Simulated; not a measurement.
# SrAs2Cu4, PBE: a self-consistent calculation at fixed positions

Program: an electronic-structure code (development build), plane waves with its own PAW datasets. The cell is disordered. It was generated, and needn't be a real material.

## Input

Lengths are in Å, energies in eV and positions fractional. Keys for the starting density, mixing and convergence are left out.

```yaml
crystal:
  lattice:
    - [4.034159, -0.583865, -0.241]
    - [1.021185, 5.362404, -0.03104]
    - [0.054392, 0.007633, 5.499117]
  atoms:
    - { symbol: Sr, position: [0.286756, 0.212884, 0.513454] }
    - { symbol: As, position: [0.780185, 0.476077, 0.752246] }
    - { symbol: As, position: [0.66138, 0.573465, 0.304595] }
    - { symbol: Cu, position: [0.144536, 0.638453, 0.068343] }
    - { symbol: Cu, position: [0.27764, 0.081628, 0.015882] }
    - { symbol: Cu, position: [0.151812, 0.716363, 0.520812] }
    - { symbol: Cu, position: [0.770983, 0.922839, 0.804945] }
kpoints:
  mp_grid: { grid: [5, 4, 4], shift: [0.5, 0.5, 0.0] }
magnetization:
  spin_polarized: false
scf:
  occupations: { method: fermi_dirac }
  lower_state_search: "off"
hamiltonian:
  pseudopotentials: { kind: paw }
  xc: pbe
basis:
  ecutwfc: 420
```

## Result

- Free energy: -39755.1749 eV per cell, -5679.3107 eV per atom (its zero depends on the PAW datasets)
- Energy extrapolated to zero smearing: -39755.1292 eV per cell
- Valence electrons: 116
- k-points at the start of the run: 40
- Spin: not polarised

Electrons near each atom are the smooth valence density's integral over a sphere (radii in Å: Sr 1.40, As 1.40, Cu 1.40). The spheres may overlap, only waves up to 11 Å⁻¹ are summed, and the values aren't ionic charges.

| Atom | Electrons |
|---|---|
| Sr 1 | 8.27 |
| As 2 | 14.24 |
| As 3 | 14.21 |
| Cu 4 | 18.71 |
| Cu 5 | 18.39 |
| Cu 6 | 18.74 |
| Cu 7 | 18.59 |

Long-wave Fourier components of the smooth valence density, as its integral over the cell times exp(-iG·r), in electrons:

| h k l | d, Å | Re | Im |
|---|---|---|---|
| 0 0 1 | 5.493 | 10.0 | 11.1 |
| 0 1 0 | 5.453 | -7.20 | 26.3 |
| 1 0 0 | 4.074 | 13.3 | -10.4 |
| 0 1 -1 | 3.870 | 12.3 | -19.9 |
| 0 1 1 | 3.869 | 17.0 | 8.64 |
| 1 0 -1 | 3.353 | 21.6 | -12.9 |
| 1 1 0 | 3.336 | -6.05 | 7.27 |
| 1 0 1 | 3.198 | -19.3 | 0.19 |
| 1 -1 0 | 3.196 | -5.17 | -24.8 |
| 1 1 -1 | 2.904 | -4.89 | 4.26 |
| 1 -1 -1 | 2.810 | 7.59 | -0.72 |
| 1 1 1 | 2.801 | -21.9 | -6.31 |
| 0 0 2 | 2.746 | 12.7 | -2.49 |
| 0 2 0 | 2.727 | 11.0 | -26.2 |

This state isn't known to be the ground state.
